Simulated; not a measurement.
# ZnS, PBE: a self-consistent calculation at fixed positions

Program: an electronic-structure code (development build), plane waves with its own PAW datasets. The cell is a known structure type with other elements put in, then strained and with its atoms displaced. It was generated, and needn't be a real material.

## Input

Lengths are in Å, energies in eV and positions fractional. Keys for the starting density, mixing and convergence are left out.

```yaml
crystal:
  lattice:
    - [0.019332, 2.575092, 2.578058]
    - [2.454926, -0.017447, 2.614836]
    - [2.368328, 2.525272, 0.069151]
  atoms:
    - { symbol: Zn, position: [0.979116, 0.975005, 0.970025] }
    - { symbol: S, position: [0.563392, 0.530521, 0.432136] }
kpoints:
  mp_grid: { grid: [6, 6, 6], shift: [0.0, 0.0, 0.0] }
magnetization:
  spin_polarized: false
scf:
  occupations: { method: fermi_dirac }
  lower_state_search: "off"
hamiltonian:
  pseudopotentials: { kind: paw }
  xc: pbe
basis:
  ecutwfc: 420
```

## Result

- Free energy: -4221.9443 eV per cell, -2110.9721 eV per atom (its zero depends on the PAW datasets)
- Energy extrapolated to zero smearing: -4221.9405 eV per cell
- Valence electrons: 18
- k-points at the start of the run: 112
- Spin: not polarised

Electrons near each atom are the smooth valence density's integral over a sphere (radii in Å: Zn 1.40, S 1.32). The spheres may overlap, only waves up to 11 Å⁻¹ are summed, and the values aren't ionic charges.

| Atom | Electrons |
|---|---|
| Zn 1 | 11.41 |
| S 2 | 5.52 |

Long-wave Fourier components of the smooth valence density, as its integral over the cell times exp(-iG·r), in electrons:

| h k l | d, Å | Re | Im |
|---|---|---|---|
| 0 1 0 | 2.948 | 5.65 | 1.83 |
| 1 1 1 | 2.917 | 4.84 | 4.26 |
| 1 0 0 | 2.887 | 5.86 | 2.08 |
| 0 0 1 | 2.811 | 5.81 | 0.52 |
| 1 1 0 | 2.560 | 8.91 | 1.15 |
| 1 0 1 | 2.558 | 9.16 | 2.47 |
| 0 1 1 | 2.400 | 8.45 | 2.86 |
| 2 1 1 | 1.822 | 5.24 | 3.16 |
| 0 1 -1 | 1.797 | 6.18 | -0.41 |
| 1 2 1 | 1.790 | 5.05 | 3.31 |
| 1 -1 0 | 1.775 | 6.14 | -0.23 |
| 1 1 2 | 1.727 | 4.71 | 3.55 |
| 1 0 -1 | 1.714 | 5.75 | -0.51 |
| 2 2 1 | 1.555 | 3.65 | 3.53 |

This state isn't known to be the ground state.
